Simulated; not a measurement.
# Zn4Se4, PBE: a self-consistent calculation at fixed positions

Program: an electronic-structure code (development build), plane waves with its own PAW datasets. The cell is a slab in vacuum. It was generated, and needn't be a real material.

## Input

Lengths are in Å, energies in eV and positions fractional. Keys for the starting density, mixing and convergence are left out.

```yaml
crystal:
  lattice:
    - [3.871826, 0.0, 0.0]
    - [0.233748, 5.248066, 0.0]
    - [0.0, 0.0, 23.68147757]
  atoms:
    - { symbol: Zn, position: [0.724726, 0.234327, 0.39315164] }
    - { symbol: Zn, position: [0.235241, 0.700397, 0.46134896] }
    - { symbol: Zn, position: [0.696096, 0.216321, 0.53451229] }
    - { symbol: Zn, position: [0.249507, 0.723836, 0.62335855] }
    - { symbol: Se, position: [0.709845, 0.771347, 0.3754784] }
    - { symbol: Se, position: [0.189986, 0.217017, 0.46159265] }
    - { symbol: Se, position: [0.664298, 0.742123, 0.54542807] }
    - { symbol: Se, position: [0.155175, 0.197937, 0.6245216] }
kpoints:
  mp_grid: { grid: [5, 4, 1], shift: [0.5, 0.0, 0.0] }
magnetization:
  spin_polarized: false
scf:
  occupations: { method: fermi_dirac }
hamiltonian:
  pseudopotentials: { kind: paw }
  xc: pbe
basis:
  ecutwfc: 420
efield:
  axis: 3
  dipole_correction: true
```

## Result

- Free energy: -35153.9346 eV per cell, -4394.2418 eV per atom (its zero depends on the PAW datasets)
- Energy extrapolated to zero smearing: -35153.8985 eV per cell
- Valence electrons: 112
- k-points at the start of the run: 11
- Spin: not polarised

Electrons near each atom are the smooth valence density's integral over a sphere (radii in Å: Zn 1.40, Se 1.40). The spheres may overlap, only waves up to 11 Å⁻¹ are summed, and the values aren't ionic charges.

| Atom | Electrons |
|---|---|
| Zn 1 | 11.09 |
| Zn 2 | 11.05 |
| Zn 3 | 11.12 |
| Zn 4 | 11.01 |
| Se 5 | 14.90 |
| Se 6 | 15.19 |
| Se 7 | 15.08 |
| Se 8 | 14.87 |

Long-wave Fourier components of the smooth valence density, as its integral over the cell times exp(-iG·r), in electrons:

| h k l | d, Å | Re | Im |
|---|---|---|---|
| 0 0 1 | 23.681 | -94.2 | 1.30 |
| 0 0 2 | 11.841 | 50.7 | -0.96 |
| 0 0 3 | 7.894 | -4.84 | -1.20 |
| 0 0 4 | 5.920 | -21.9 | 3.66 |
| 0 1 0 | 5.248 | 6.87 | 0.56 |
| 0 1 1 | 5.124 | -2.15 | 0.91 |
| 0 1 -1 | 5.124 | -8.30 | 0.10 |
| 0 1 2 | 4.798 | -0.65 | -3.47 |
| 0 1 -2 | 4.798 | 3.24 | -2.20 |
| 0 0 5 | 4.736 | 21.8 | -4.39 |
| 0 1 3 | 4.370 | -1.47 | 5.23 |
| 0 1 -3 | 4.370 | 6.60 | 3.84 |
| 0 0 6 | 3.947 | -3.88 | 2.44 |
| 0 1 4 | 3.927 | 7.19 | -4.90 |

This state isn't known to be the ground state.
